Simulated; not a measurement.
# Er2Cl2O4H4, a composed functional: a self-consistent calculation at fixed positions

Program: an electronic-structure code (development build), plane waves with its own PAW datasets. The cell is a known structure type with other elements put in, at an estimated volume. It was generated, and needn't be a real material.

## Input

Lengths are in Å, energies in eV and positions fractional. Keys for the starting density, mixing and convergence are left out.

```yaml
crystal:
  lattice:
    - [6.05471008, 0.0, 0.0]
    - [0.0, 3.69407258, 0.0]
    - [-2.43241957, 0.0, 6.14454052]
  atoms:
    - { symbol: Er, position: [0.30409, 0.25, 0.12763] }
    - { symbol: Er, position: [0.69591, 0.75, 0.87237] }
    - { symbol: Cl, position: [0.2457, 0.75, 0.4375] }
    - { symbol: Cl, position: [0.7543, 0.25, 0.5625] }
    - { symbol: O, position: [0.0993, 0.75, 0.9175] }
    - { symbol: O, position: [0.9007, 0.25, 0.0825] }
    - { symbol: H, position: [0.1155, 0.75, 0.7776] }
    - { symbol: H, position: [0.8845, 0.25, 0.2224] }
    - { symbol: O, position: [0.5663, 0.75, 0.1619] }
    - { symbol: O, position: [0.4337, 0.25, 0.8381] }
    - { symbol: H, position: [0.6971, 0.75, 0.3004] }
    - { symbol: H, position: [0.3029, 0.25, 0.6996] }
kpoints:
  mp_grid: { grid: [3, 5, 3], shift: [0.0, 0.5, 0.5] }
magnetization:
  spin_polarized: false
scf:
  occupations: { method: fermi_dirac, width: 0.0598 }
  lower_state_search: standard
hamiltonian:
  pseudopotentials: { kind: paw }
  xc: { exchange: r2scan, correlation: pbesol }
basis:
  ecutwfc: 500
```

## Result

- Free energy: -28748.0258 eV per cell, -2395.6688 eV per atom (its zero depends on the PAW datasets)
- Energy extrapolated to zero smearing: -28747.8050 eV per cell
- Valence electrons: 86
- k-points at the start of the run: 15
- Spin: not polarised

Electrons near each atom are the smooth valence density's integral over a sphere (radii in Å: Er 1.40, Cl 1.28, O 0.95, H 0.66). The spheres may overlap, only waves up to 11 Å⁻¹ are summed, and the values aren't ionic charges.

| Atom | Electrons |
|---|---|
| Er 1 | 19.81 |
| Er 2 | 19.81 |
| Cl 3 | 6.29 |
| Cl 4 | 6.29 |
| O 5 | 5.93 |
| O 6 | 5.93 |
| H 7 | 1.06 |
| H 8 | 1.06 |
| O 9 | 5.93 |
| O 10 | 5.93 |
| H 11 | 1.06 |
| H 12 | 1.06 |

Long-wave Fourier components of the smooth valence density, as its integral over the cell times exp(-iG·r), in electrons:

| h k l | d, Å | Re | Im |
|---|---|---|---|
| 0 0 1 | 6.144 | 31.4 | 0.00 |
| 1 0 0 | 5.630 | -12.8 | 0.00 |
| 1 0 -1 | 5.216 | 14.0 | 0.00 |
| 1 0 1 | 3.551 | -21.8 | 0.00 |
| 1 0 -2 | 3.245 | 22.8 | 0.00 |
| 0 1 1 | 3.166 | -15.1 | 0.00 |
| 0 1 -1 | 3.166 | 15.1 | 0.00 |
| 1 1 0 | 3.088 | -18.9 | 0.00 |
| 1 -1 0 | 3.088 | 18.9 | 0.00 |
| 0 0 2 | 3.072 | 3.04 | 0.00 |
| 1 1 -1 | 3.015 | -17.5 | 0.00 |
| 1 -1 -1 | 3.015 | 17.5 | 0.00 |
| 2 0 -1 | 3.013 | -14.8 | 0.00 |
| 2 0 0 | 2.815 | -19.8 | 0.00 |

This state isn't known to be the ground state.
